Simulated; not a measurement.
# OsO2K2Cl4, PBE: a self-consistent calculation at fixed positions

Program: an electronic-structure code (development build), plane waves with its own PAW datasets. The cell is strained, with displaced atoms. It was generated, and needn't be a real material.

## Input

Lengths are in Å, energies in eV and positions fractional. Keys for the starting density, mixing and convergence are left out.

```yaml
crystal:
  lattice:
    - [-3.604079, 3.576642, 4.394721]
    - [3.525266, -3.514089, 4.281789]
    - [3.575325, 3.485335, -4.344749]
  atoms:
    - { symbol: Os, position: [0.008621, 0.00327, 0.011414] }
    - { symbol: O, position: [0.205397, 0.203592, 0.993697] }
    - { symbol: O, position: [0.7972, 0.789154, 0.001158] }
    - { symbol: K, position: [0.747141, 0.24707, 0.496147] }
    - { symbol: K, position: [0.246272, 0.753936, 0.495015] }
    - { symbol: Cl, position: [0.23401, 0.234275, 0.467889] }
    - { symbol: Cl, position: [0.226128, 0.769849, 0.984939] }
    - { symbol: Cl, position: [0.765631, 0.773123, 0.541274] }
    - { symbol: Cl, position: [0.769893, 0.225701, 0.002102] }
kpoints:
  mp_grid: { grid: [3, 4, 4], shift: [0.5, 0.5, 0.5] }
magnetization:
  spin_polarized: false
scf:
  occupations: { method: fermi_dirac }
  lower_state_search: "off"
hamiltonian:
  pseudopotentials: { kind: paw }
  xc: pbe
basis:
  ecutwfc: 420
```

## Result

- Free energy: -19919.2796 eV per cell, -2213.2533 eV per atom (its zero depends on the PAW datasets)
- Energy extrapolated to zero smearing: -19919.2779 eV per cell
- Valence electrons: 74
- k-points at the start of the run: 24
- Spin: not polarised

Electrons near each atom are the smooth valence density's integral over a sphere (radii in Å: Os 1.40, O 0.95, K 1.40, Cl 1.28). The spheres may overlap, only waves up to 11 Å⁻¹ are summed, and the values aren't ionic charges.

| Atom | Electrons |
|---|---|
| Os 1 | 15.74 |
| O 2 | 5.59 |
| O 3 | 5.59 |
| K 4 | 7.80 |
| K 5 | 7.80 |
| Cl 6 | 6.32 |
| Cl 7 | 6.33 |
| Cl 8 | 6.29 |
| Cl 9 | 6.30 |

Long-wave Fourier components of the smooth valence density, as its integral over the cell times exp(-iG·r), in electrons:

| h k l | d, Å | Re | Im |
|---|---|---|---|
| 1 0 -1 | 5.543 | 18.4 | 0.16 |
| 1 0 0 | 5.515 | 18.9 | -0.68 |
| 0 1 0 | 5.447 | 19.2 | -0.20 |
| 0 1 -1 | 5.439 | 18.7 | 0.61 |
| 1 -1 0 | 5.027 | 9.94 | -0.81 |
| 0 0 1 | 4.987 | 9.75 | -0.35 |
| 1 1 -1 | 4.337 | 10.0 | 0.04 |
| 1 -1 -1 | 3.550 | 14.7 | -0.20 |
| 1 -1 1 | 3.531 | 14.8 | -0.90 |
| 2 0 -1 | 3.321 | 12.8 | 0.41 |
| 1 1 -2 | 3.277 | 12.4 | -0.28 |
| 1 1 0 | 3.269 | 12.6 | -0.29 |
| 0 2 -1 | 3.248 | 12.6 | -0.35 |
| 2 -1 -1 | 3.009 | 10.1 | -0.13 |

This state isn't known to be the ground state.
